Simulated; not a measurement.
# AuBa2H, r2SCAN: a self-consistent calculation at fixed positions

Program: an electronic-structure code (development build), plane waves with its own PAW datasets. The cell is a crystal's, with a point defect. It was generated, and needn't be a real material.

## Input

Lengths are in Å, energies in eV and positions fractional. Keys for the starting density, mixing and convergence are left out.

```yaml
crystal:
  lattice:
    - [4.198797, 0.047895, 0.04983]
    - [-2.05792, 3.634059, 0.024054]
    - [0.056896, -2.342727, 7.37836]
  atoms:
    - { symbol: Au, position: [0.489309, 0.994668, 0.507175] }
    - { symbol: Ba, position: [0.252224, 0.465219, 0.726911] }
    - { symbol: Ba, position: [0.758327, 0.571026, 0.289974] }
    - { symbol: H, position: [0.005983, 0.994046, 0.007848] }
kpoints:
  mp_grid: { grid: [5, 5, 3], shift: [0.5, 0.5, 0.0] }
magnetization:
  spin_polarized: false
scf:
  occupations: { method: fermi_dirac, width: 0.1333 }
  lower_state_search: "off"
hamiltonian:
  pseudopotentials: { kind: paw }
  xc: r2scan
basis:
  ecutwfc: 500
```

## Result

- Free energy: -25109.2101 eV per cell, -6277.3025 eV per atom (its zero depends on the PAW datasets)
- Energy extrapolated to zero smearing: -25109.1666 eV per cell
- Valence electrons: 40
- k-points at the start of the run: 38
- Spin: not polarised

Electrons near each atom are the smooth valence density's integral over a sphere (radii in Å: Au 1.40, Ba 1.40, H 0.66). The spheres may overlap, only waves up to 11 Å⁻¹ are summed, and the values aren't ionic charges.

| Atom | Electrons |
|---|---|
| Au 1 | 18.16 |
| Ba 2 | 7.48 |
| Ba 3 | 7.49 |
| H 4 | 0.58 |

Long-wave Fourier components of the smooth valence density, as the integral over the cell of the density times exp(-iG·r), in electrons:

| h k l | d, Å | Re | Im |
|---|---|---|---|
| 0 0 1 | 7.408 | -19.7 | 0.91 |
| 0 0 2 | 3.704 | 5.93 | -0.40 |
| 1 0 0 | 3.646 | -12.5 | -0.96 |
| 0 1 -1 | 3.593 | -13.7 | -0.91 |
| 1 -1 0 | 3.555 | -9.78 | -0.30 |
| 0 1 0 | 3.500 | 5.96 | 1.42 |
| 1 0 -1 | 3.456 | 5.52 | 1.31 |
| 1 -1 1 | 3.437 | 5.54 | -0.50 |
| 1 0 1 | 3.113 | 20.0 | -0.41 |
| 0 1 -2 | 3.018 | 19.4 | 1.52 |
| 1 -1 -1 | 3.015 | 18.6 | 1.71 |
| 0 1 1 | 2.860 | -7.35 | -0.40 |
| 1 -1 2 | 2.809 | -9.81 | 0.48 |
| 1 0 -2 | 2.788 | -7.91 | -1.51 |

This state isn't known to be the ground state.
